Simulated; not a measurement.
# Y4Pd8Sn4, a composed functional: a self-consistent calculation at fixed positions

Program: an electronic-structure code (development build), plane waves with its own PAW datasets. The cell is a slab in vacuum. It was generated, and needn't be a real material.

## Input

Lengths are in Å, energies in eV and positions fractional. Keys for the starting density, mixing and convergence are left out.

```yaml
crystal:
  lattice:
    - [4.862532, 0.0, 0.0]
    - [2.489206, 4.237067, 0.0]
    - [0.0, 0.0, 32.73099564]
  atoms:
    - { symbol: "Y", position: [0.580038, 0.514932, 0.25969268] }
    - { symbol: "Y", position: [0.921661, 0.871537, 0.39818311] }
    - { symbol: "Y", position: [0.197341, 0.209705, 0.50968398] }
    - { symbol: "Y", position: [0.670067, 0.434514, 0.64390803] }
    - { symbol: Pd, position: [0.571215, 0.470832, 0.35646161] }
    - { symbol: Pd, position: [0.972807, 0.781104, 0.47693741] }
    - { symbol: Pd, position: [0.305103, 0.130044, 0.60479558] }
    - { symbol: Pd, position: [0.58685, 0.492943, 0.74030732] }
    - { symbol: Pd, position: [0.867266, 0.851385, 0.30317945] }
    - { symbol: Pd, position: [0.21504, 0.162494, 0.41414746] }
    - { symbol: Pd, position: [0.63144, 0.504903, 0.55073615] }
    - { symbol: Pd, position: [0.956179, 0.817688, 0.66794221] }
    - { symbol: Sn, position: [0.204709, 0.15899, 0.32609696] }
    - { symbol: Sn, position: [0.542574, 0.56144, 0.44415111] }
    - { symbol: Sn, position: [0.917529, 0.815581, 0.57460452] }
    - { symbol: Sn, position: [0.261358, 0.182857, 0.69472104] }
kpoints:
  mp_grid: { grid: [4, 4, 1], shift: [0.0, 0.0, 0.0] }
magnetization:
  spin_polarized: false
scf:
  occupations: { method: fermi_dirac }
  lower_state_search: "off"
hamiltonian:
  pseudopotentials: { kind: paw }
  xc: { exchange: { b88: 0.66, pbe: 0.34 }, correlation: pbe }
efield:
  axis: 3
  dipole_correction: true
basis:
  ecutwfc: 420
```

## Result

- Free energy: -95464.0195 eV per cell, -5966.5012 eV per atom (its zero depends on the PAW datasets)
- Energy extrapolated to zero smearing: -95463.8349 eV per cell
- Valence electrons: 244
- k-points at the start of the run: 10
- Spin: not polarised

Electrons near each atom are the smooth valence density's integral over a sphere (radii in Å: Y 1.40, Pd 1.40, Sn 1.40). The spheres may overlap, only waves up to 11 Å⁻¹ are summed, and the values aren't ionic charges.

| Atom | Electrons |
|---|---|
| Y 1 | 8.66 |
| Y 2 | 9.09 |
| Y 3 | 8.88 |
| Y 4 | 8.89 |
| Pd 5 | 17.21 |
| Pd 6 | 17.40 |
| Pd 7 | 17.22 |
| Pd 8 | 16.94 |
| Pd 9 | 17.18 |
| Pd 10 | 17.38 |
| Pd 11 | 17.25 |
| Pd 12 | 17.22 |
| Sn 13 | 12.21 |
| Sn 14 | 12.34 |
| Sn 15 | 12.22 |
| Sn 16 | 12.16 |

Long-wave Fourier components of the smooth valence density, as its integral over the cell times exp(-iG·r), in electrons:

| h k l | d, Å | Re | Im |
|---|---|---|---|
| 0 0 1 | 32.731 | -155 | 1.36 |
| 0 0 2 | 16.366 | 0.06 | 3.99 |
| 0 0 3 | 10.910 | 53.4 | -6.83 |
| 0 0 4 | 8.183 | -9.46 | -0.18 |
| 0 0 5 | 6.546 | -17.9 | 4.83 |
| 0 0 6 | 5.455 | -4.88 | 3.31 |
| 0 0 7 | 4.676 | 24.8 | -10.8 |
| 1 1 0 | 4.242 | 10.1 | -7.18 |
| 0 1 0 | 4.237 | -10.5 | 4.53 |
| 1 1 1 | 4.207 | 2.89 | 0.35 |
| 1 1 -1 | 4.207 | -1.62 | 6.14 |
| 0 1 1 | 4.202 | 5.44 | -10.4 |
| 0 1 -1 | 4.202 | -4.15 | 1.28 |
| 1 0 0 | 4.193 | 1.38 | 7.63 |

This state isn't known to be the ground state.
